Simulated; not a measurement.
# Cu4O2Cl4, r2SCAN: a self-consistent calculation at fixed positions

Program: an electronic-structure code (development build), plane waves with its own PAW datasets. The cell matches entry 2002180 of the Crystallography Open Database, at 1.024 times its volume per atom.

## Input

Lengths are in Å, energies in eV and positions fractional. Keys for the starting density, mixing and convergence are left out.

```yaml
crystal:
  lattice:
    - [0.0, 4.83903267, 3.76016472]
    - [4.88740788, 0.0, 3.76016472]
    - [4.88740788, 4.83903267, 0.0]
  atoms:
    - { symbol: Cu, position: [0.0, 0.0, 0.0] }
    - { symbol: Cu, position: [0.0, 0.0, 0.5] }
    - { symbol: Cu, position: [0.5, 0.0, 0.0] }
    - { symbol: Cu, position: [0.0, 0.5, 0.0] }
    - { symbol: O, position: [0.125, 0.125, 0.125] }
    - { symbol: O, position: [0.875, 0.875, 0.875] }
    - { symbol: Cl, position: [0.426, 0.824, 0.824] }
    - { symbol: Cl, position: [0.824, 0.426, 0.426] }
    - { symbol: Cl, position: [0.574, 0.176, 0.176] }
    - { symbol: Cl, position: [0.176, 0.574, 0.574] }
kpoints:
  mp_grid: { grid: [4, 4, 4], shift: [0.0, 0.5, 0.5] }
magnetization:
  spin_polarized: false
scf:
  occupations: { method: fermi_dirac }
  lower_state_search: "off"
hamiltonian:
  pseudopotentials: { kind: paw }
  xc: r2scan
basis:
  ecutwfc: 500
```

## Result

- Free energy: -31997.8022 eV per cell, -3199.7802 eV per atom (its zero depends on the PAW datasets)
- Energy extrapolated to zero smearing: -31997.6724 eV per cell
- Valence electrons: 116
- k-points at the start of the run: 15
- Spin: not polarised

Electrons near each atom are the smooth valence density's integral over a sphere (radii in Å: Cu 1.40, O 0.95, Cl 1.28). The spheres may overlap, only waves up to 11 Å⁻¹ are summed, and the values aren't ionic charges.

| Atom | Electrons |
|---|---|
| Cu 1 | 18.68 |
| Cu 2 | 18.68 |
| Cu 3 | 18.68 |
| Cu 4 | 18.68 |
| O 5 | 5.67 |
| O 6 | 5.67 |
| Cl 7 | 6.23 |
| Cl 8 | 6.23 |
| Cl 9 | 6.23 |
| Cl 10 | 6.23 |

Long-wave Fourier components of the smooth valence density, as the integral over the cell of the density times exp(-iG·r), in electrons:

| h k l | d, Å | Re | Im |
|---|---|---|---|
| 0 0 1 | 5.075 | 36.7 | 0.00 |
| 0 1 0 | 5.075 | 36.7 | 0.00 |
| 1 0 0 | 5.075 | 36.7 | 0.00 |
| 1 1 1 | 5.075 | -36.7 | 0.00 |
| 1 1 2 | 3.439 | 3.72 | 0.00 |
| 1 -1 0 | 3.439 | -3.72 | 0.00 |
| 1 0 -1 | 2.980 | -2.26 | 0.00 |
| 1 2 1 | 2.980 | 2.26 | 0.00 |
| 0 1 -1 | 2.969 | 22.6 | 0.00 |
| 2 1 1 | 2.969 | -22.6 | 0.00 |
| 0 1 2 | 2.857 | 14.8 | 0.00 |
| 0 2 1 | 2.857 | 14.8 | 0.00 |
| 1 2 2 | 2.857 | 14.8 | 0.00 |
| 1 -1 -1 | 2.857 | -14.8 | 0.00 |

This state isn't known to be the ground state.
